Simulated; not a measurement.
# Ce2Pd2Cu2O2, a composed functional: a self-consistent calculation at fixed positions

Program: an electronic-structure code (development build), plane waves with its own PAW datasets. The cell is a known structure type with other elements put in, at an estimated volume. It was generated, and needn't be a real material.

## Input

Lengths are in Å, energies in eV and positions fractional. Keys for the starting density, mixing and convergence are left out.

```yaml
crystal:
  lattice:
    - [3.825213, 0.0, 0.0]
    - [0.0, 3.825213, 0.0]
    - [0.0, 0.0, 8.371653]
  atoms:
    - { symbol: Ce, position: [0.25, 0.25, 0.1239] }
    - { symbol: Ce, position: [0.75, 0.75, 0.8761] }
    - { symbol: Pd, position: [0.25, 0.25, 0.6951] }
    - { symbol: Pd, position: [0.75, 0.75, 0.3049] }
    - { symbol: Cu, position: [0.75, 0.25, 0.5] }
    - { symbol: Cu, position: [0.25, 0.75, 0.5] }
    - { symbol: O, position: [0.75, 0.25, 0.0] }
    - { symbol: O, position: [0.25, 0.75, 0.0] }
kpoints:
  mp_grid: { grid: [5, 5, 2], shift: [0.5, 0.5, 0.5] }
magnetization:
  spin_polarized: false
scf:
  occupations: { method: fermi_dirac }
  lower_state_search: "off"
hamiltonian:
  pseudopotentials: { kind: paw }
  xc:
    exchange: { pbe: { weight: 1.0, kappa: 0.664, mu: 0.1991 } }
    correlation: pbesol
basis:
  ecutwfc: 420
```

## Result

- Free energy: -41430.8518 eV per cell, -5178.8565 eV per atom (its zero depends on the PAW datasets)
- Energy extrapolated to zero smearing: -41430.7406 eV per cell
- Valence electrons: 110
- k-points at the start of the run: 6
- Spin: not polarised

Electrons near each atom are the smooth valence density's integral over a sphere (radii in Å: Ce 1.40, Pd 1.40, Cu 1.40, O 0.95). The spheres may overlap, only waves up to 11 Å⁻¹ are summed, and the values aren't ionic charges.

| Atom | Electrons |
|---|---|
| Ce 1 | 9.75 |
| Ce 2 | 9.75 |
| Pd 3 | 17.42 |
| Pd 4 | 17.42 |
| Cu 5 | 18.62 |
| Cu 6 | 18.62 |
| O 7 | 5.86 |
| O 8 | 5.86 |

Long-wave Fourier components of the smooth valence density, as its integral over the cell times exp(-iG·r), in electrons:

| h k l | d, Å | Re | Im |
|---|---|---|---|
| 0 0 1 | 8.372 | -21.6 | 0.00 |
| 0 0 2 | 4.186 | 21.3 | 0.00 |
| 0 1 1 | 3.479 | 16.4 | 0.00 |
| 0 1 -1 | 3.479 | -16.4 | 0.00 |
| 1 0 1 | 3.479 | 16.4 | 0.00 |
| 1 0 -1 | 3.479 | -16.4 | 0.00 |
| 0 1 2 | 2.824 | -22.4 | 0.00 |
| 0 1 -2 | 2.824 | 22.4 | 0.00 |
| 1 0 2 | 2.824 | -22.4 | 0.00 |
| 1 0 -2 | 2.824 | 22.4 | 0.00 |
| 0 0 3 | 2.791 | -6.32 | 0.00 |
| 1 1 0 | 2.705 | 7.17 | 0.00 |
| 1 -1 0 | 2.705 | -7.17 | 0.00 |
| 1 1 1 | 2.574 | -16.9 | 0.00 |

This state isn't known to be the ground state.
